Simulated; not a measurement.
# NdC, r2SCAN: a self-consistent calculation at fixed positions

Program: an electronic-structure code (development build), plane waves with its own PAW datasets. The cell is a known structure type with other elements put in, at an estimated volume. It was generated, and needn't be a real material.

## Input

Lengths are in Å, energies in eV and positions fractional. Keys for the starting density, mixing and convergence are left out.

```yaml
crystal:
  lattice:
    - [0.0, 2.689429, 2.689429]
    - [2.689429, 0.0, 2.689429]
    - [2.689429, 2.689429, 0.0]
  atoms:
    - { symbol: Nd, position: [0.0, 0.0, 0.0] }
    - { symbol: C, position: [0.5, 0.5, 0.5] }
kpoints:
  mp_grid: { grid: [6, 6, 6], shift: [0.0, 0.0, 0.0] }
magnetization:
  spin_polarized: false
scf:
  occupations: { method: gaussian, width: 0.0933 }
  lower_state_search: standard
hamiltonian:
  pseudopotentials: { kind: paw }
  xc: r2scan
basis:
  ecutwfc: 500
```

## Result

- Free energy: -7594.0950 eV per cell, -3797.0475 eV per atom (its zero depends on the PAW datasets)
- Energy extrapolated to zero smearing: -7594.0859 eV per cell
- Valence electrons: 18
- k-points at the start of the run: 16
- Spin: not polarised

Electrons near each atom are the smooth valence density's integral over a sphere (radii in Å: Nd 1.40, C 1.06). The spheres may overlap, only waves up to 11 Å⁻¹ are summed, and the values aren't ionic charges.

| Atom | Electrons |
|---|---|
| Nd 1 | 11.45 |
| C 2 | 3.51 |

Long-wave Fourier components of the smooth valence density, as its integral over the cell times exp(-iG·r), in electrons:

| h k l | d, Å | Re | Im |
|---|---|---|---|
| 0 0 1 | 3.106 | 4.24 | 0.00 |
| 0 1 0 | 3.106 | 4.24 | 0.00 |
| 1 0 0 | 3.106 | 4.24 | 0.00 |
| 1 1 1 | 3.106 | 4.24 | 0.00 |
| 0 1 1 | 2.689 | 7.68 | 0.00 |
| 1 0 1 | 2.689 | 7.68 | 0.00 |
| 1 1 0 | 2.689 | 7.68 | 0.00 |
| 0 1 -1 | 1.902 | 3.64 | 0.00 |
| 1 0 -1 | 1.902 | 3.64 | 0.00 |
| 1 1 2 | 1.902 | 3.64 | 0.00 |
| 1 2 1 | 1.902 | 3.64 | 0.00 |
| 1 -1 0 | 1.902 | 3.64 | 0.00 |
| 2 1 1 | 1.902 | 3.64 | 0.00 |
| 0 1 2 | 1.622 | 0.99 | 0.00 |

This state isn't known to be the ground state.
